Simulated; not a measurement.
# YNa, r2SCAN0: a self-consistent calculation at fixed positions

Program: an electronic-structure code (development build), plane waves with its own PAW datasets. The system is an isolated atom, molecule or cluster in a periodic box.

## Input

Lengths are in Å, energies in eV and positions fractional. Keys for the starting density, mixing and convergence are left out.

```yaml
crystal:
  lattice:
    - [12.661347, 0.0, 0.0]
    - [0.0, 15.309542, 0.0]
    - [0.0, 0.0, 12.39004]
  atoms:
    - { symbol: "Y", position: [0.56234918, 0.350864846, 0.444905801], spin: 1.0 }
    - { symbol: Na, position: [0.43765082, 0.649135154, 0.555094199], spin: 1.0 }
kpoints:
  mp_grid: { grid: [1, 1, 1], shift: [0, 0, 0] }
magnetization:
  spin_polarized: true
scf:
  occupations: { method: fermi_dirac, width: 0.0252 }
hamiltonian:
  pseudopotentials: { kind: paw }
  xc: r2scan0
basis:
  ecutwfc: 500
```

## Result

- Free energy: -5342.8657 eV per cell, -2671.4329 eV per atom (its zero depends on the PAW datasets)
- Valence electrons: 20
- k-points at the start of the run: 1
- Spin: collinear
- Total spin moment of the cell: about 2.0 μB

Electrons near each atom are the smooth valence density's integral over a sphere (radii in Å: Y 1.40, Na 1.40). The spheres may overlap, only waves up to 11 Å⁻¹ are summed, and the values aren't ionic charges. The spin moments are the program's own, from other spheres that don't overlap.

| Atom | Electrons | Spin moment, μB |
|---|---|---|
| Y 1 | 8.73 | 0.97 |
| Na 2 | 8.15 | 0.56 |

Long-wave Fourier components of the smooth valence density, as its integral over the cell times exp(-iG·r), in electrons:

| h k l | d, Å | Re | Im |
|---|---|---|---|
| 0 1 0 | 15.309 | -11.5 | -1.43 |
| 1 0 0 | 12.661 | -17.6 | 0.63 |
| 0 0 1 | 12.390 | -17.9 | -0.55 |
| 1 1 0 | 9.757 | 15.8 | 0.72 |
| 1 -1 0 | 9.757 | 4.53 | -1.36 |
| 0 1 1 | 9.631 | 5.32 | 1.33 |
| 0 1 -1 | 9.631 | 15.3 | 0.77 |
| 1 0 1 | 8.855 | 18.2 | -0.06 |
| 1 0 -1 | 8.855 | 13.5 | -0.85 |
| 1 1 1 | 7.665 | -11.2 | -0.81 |
| 1 1 -1 | 7.665 | -17.3 | -0.20 |
| 1 -1 1 | 7.665 | -9.87 | 0.87 |
| 1 -1 -1 | 7.665 | 1.73 | 1.06 |
| 0 2 0 | 7.655 | -5.17 | 1.01 |

This state isn't known to be the ground state.
